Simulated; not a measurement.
# Ge2Rb2S2, PBE: a self-consistent calculation at fixed positions

Program: an electronic-structure code (development build), plane waves with its own PAW datasets. The cell is a known structure type with other elements put in, then strained and with its atoms displaced. It was generated, and needn't be a real material.

## Input

Lengths are in Å, energies in eV and positions fractional. Keys for the starting density, mixing and convergence are left out.

```yaml
crystal:
  lattice:
    - [4.138617, -0.042139, -0.008406]
    - [-0.042139, 4.140361, 0.034371]
    - [-0.018488, 0.075598, 8.667536]
  atoms:
    - { symbol: Ge, position: [0.011813, 0.983934, 0.970079] }
    - { symbol: Ge, position: [0.472866, 0.468206, 0.010597] }
    - { symbol: Rb, position: [0.987038, 0.477285, 0.277619] }
    - { symbol: Rb, position: [0.47989, 0.052853, 0.713214] }
    - { symbol: S, position: [0.99957, 0.499486, 0.601824] }
    - { symbol: S, position: [0.561196, 0.982236, 0.389251] }
kpoints:
  mp_grid: { grid: [4, 4, 2], shift: [0.0, 0.5, 0.0] }
magnetization:
  spin_polarized: false
scf:
  occupations: { method: fermi_dirac }
  lower_state_search: "off"
hamiltonian:
  pseudopotentials: { kind: paw }
  xc: pbe
basis:
  ecutwfc: 420
```

## Result

- Free energy: -16925.7454 eV per cell, -2820.9576 eV per atom (its zero depends on the PAW datasets)
- Energy extrapolated to zero smearing: -16925.6344 eV per cell
- Valence electrons: 58
- k-points at the start of the run: 16
- Spin: not polarised

Electrons near each atom are the smooth valence density's integral over a sphere (radii in Å: Ge 1.40, Rb 1.40, S 1.32). The spheres may overlap, only waves up to 11 Å⁻¹ are summed, and the values aren't ionic charges.

| Atom | Electrons |
|---|---|
| Ge 1 | 12.58 |
| Ge 2 | 12.59 |
| Rb 3 | 7.61 |
| Rb 4 | 7.62 |
| S 5 | 5.08 |
| S 6 | 5.08 |

Long-wave Fourier components of the smooth valence density, as its integral over the cell times exp(-iG·r), in electrons:

| h k l | d, Å | Re | Im |
|---|---|---|---|
| 0 0 1 | 8.667 | 14.2 | 1.25 |
| 0 0 2 | 4.333 | 12.9 | 2.16 |
| 0 1 0 | 4.139 | -0.12 | -3.36 |
| 1 0 0 | 4.138 | 0.45 | -1.49 |
| 0 1 1 | 3.760 | 0.76 | 7.48 |
| 1 0 -1 | 3.740 | -2.03 | -0.24 |
| 1 0 1 | 3.728 | 1.88 | -6.80 |
| 0 1 -1 | 3.711 | -0.96 | -9.05 |
| 0 1 2 | 3.019 | -1.69 | 7.56 |
| 1 0 -2 | 2.998 | 0.86 | -5.21 |
| 1 0 2 | 2.987 | -1.64 | 1.16 |
| 0 1 -2 | 2.968 | 0.91 | -5.85 |
| 1 -1 0 | 2.957 | 6.17 | -2.25 |
| 1 1 0 | 2.897 | 5.40 | 4.22 |

This state isn't known to be the ground state.
